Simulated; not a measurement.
# Hg2Cs4Se4, LDA with spin-orbit coupling: a self-consistent calculation at fixed positions

Program: an electronic-structure code (development build), plane waves with its own PAW datasets. The cell matches entry 4349600 of the Crystallography Open Database, at 0.975 times its volume per atom.

## Input

Lengths are in Å, energies in eV and positions fractional. Keys for the starting density, mixing and convergence are left out.

```yaml
crystal:
  lattice:
    - [8.116757, 0.0, 0.0]
    - [0.0, 10.244196, 0.0]
    - [0.0, 0.0, 4.671977]
  atoms:
    - { symbol: Hg, position: [0.5, 0.5, 0.0] }
    - { symbol: Hg, position: [0.0, 0.0, 0.0] }
    - { symbol: Cs, position: [0.39222, 0.83311, 0.5] }
    - { symbol: Cs, position: [0.60778, 0.16689, 0.5] }
    - { symbol: Cs, position: [0.89222, 0.66689, 0.5] }
    - { symbol: Cs, position: [0.10778, 0.33311, 0.5] }
    - { symbol: Se, position: [0.23025, 0.59445, 0.0] }
    - { symbol: Se, position: [0.76975, 0.40555, 0.0] }
    - { symbol: Se, position: [0.73025, 0.90555, 0.0] }
    - { symbol: Se, position: [0.26975, 0.09445, 0.0] }
kpoints:
  mp_grid: { grid: [3, 2, 4], shift: [0.5, 0.0, 0.0] }
magnetization:
  noncollinear: true
  spin_orbit: true
scf:
  occupations: { method: fermi_dirac }
hamiltonian:
  pseudopotentials: { kind: paw_fr }
  xc: lda
basis:
  ecutwfc: 420
```

## Result

- Free energy: -70701.4268 eV per cell, -7070.1427 eV per atom (its zero depends on the PAW datasets)
- Energy extrapolated to zero smearing: -70701.4268 eV per cell
- Valence electrons: 140
- k-points at the start of the run: 12
- Spin: spinor wavefunctions, with every site's spin moment under 0.01 μB

Electrons near each atom are the smooth valence density's integral over a sphere (radii in Å: Hg 1.40, Cs 1.40, Se 1.40). The spheres may overlap, only waves up to 11 Å⁻¹ are summed, and the values aren't ionic charges.

| Atom | Electrons |
|---|---|
| Hg 1 | 18.72 |
| Hg 2 | 18.72 |
| Cs 3 | 6.69 |
| Cs 4 | 6.69 |
| Cs 5 | 6.69 |
| Cs 6 | 6.69 |
| Se 7 | 15.03 |
| Se 8 | 15.03 |
| Se 9 | 15.03 |
| Se 10 | 15.03 |

Long-wave Fourier components of the smooth valence density, as its integral over the cell times exp(-iG·r), in electrons:

| h k l | d, Å | Re | Im |
|---|---|---|---|
| 1 1 0 | 6.362 | 18.9 | 0.00 |
| 1 -1 0 | 6.362 | 18.9 | 0.00 |
| 0 2 0 | 5.122 | 42.6 | 0.00 |
| 0 0 1 | 4.672 | 64.6 | 0.00 |
| 1 2 0 | 4.332 | -37.7 | 0.00 |
| 1 -2 0 | 4.332 | 37.7 | 0.00 |
| 2 0 0 | 4.058 | -15.9 | 0.00 |
| 2 1 0 | 3.773 | -8.16 | 0.00 |
| 2 -1 0 | 3.773 | 8.16 | 0.00 |
| 1 1 1 | 3.766 | 30.8 | 0.00 |
| 1 1 -1 | 3.766 | 30.8 | 0.00 |
| 1 -1 1 | 3.766 | 30.8 | 0.00 |
| 1 -1 -1 | 3.766 | 30.8 | 0.00 |
| 0 2 1 | 3.452 | 53.0 | 0.00 |

This state isn't known to be the ground state.
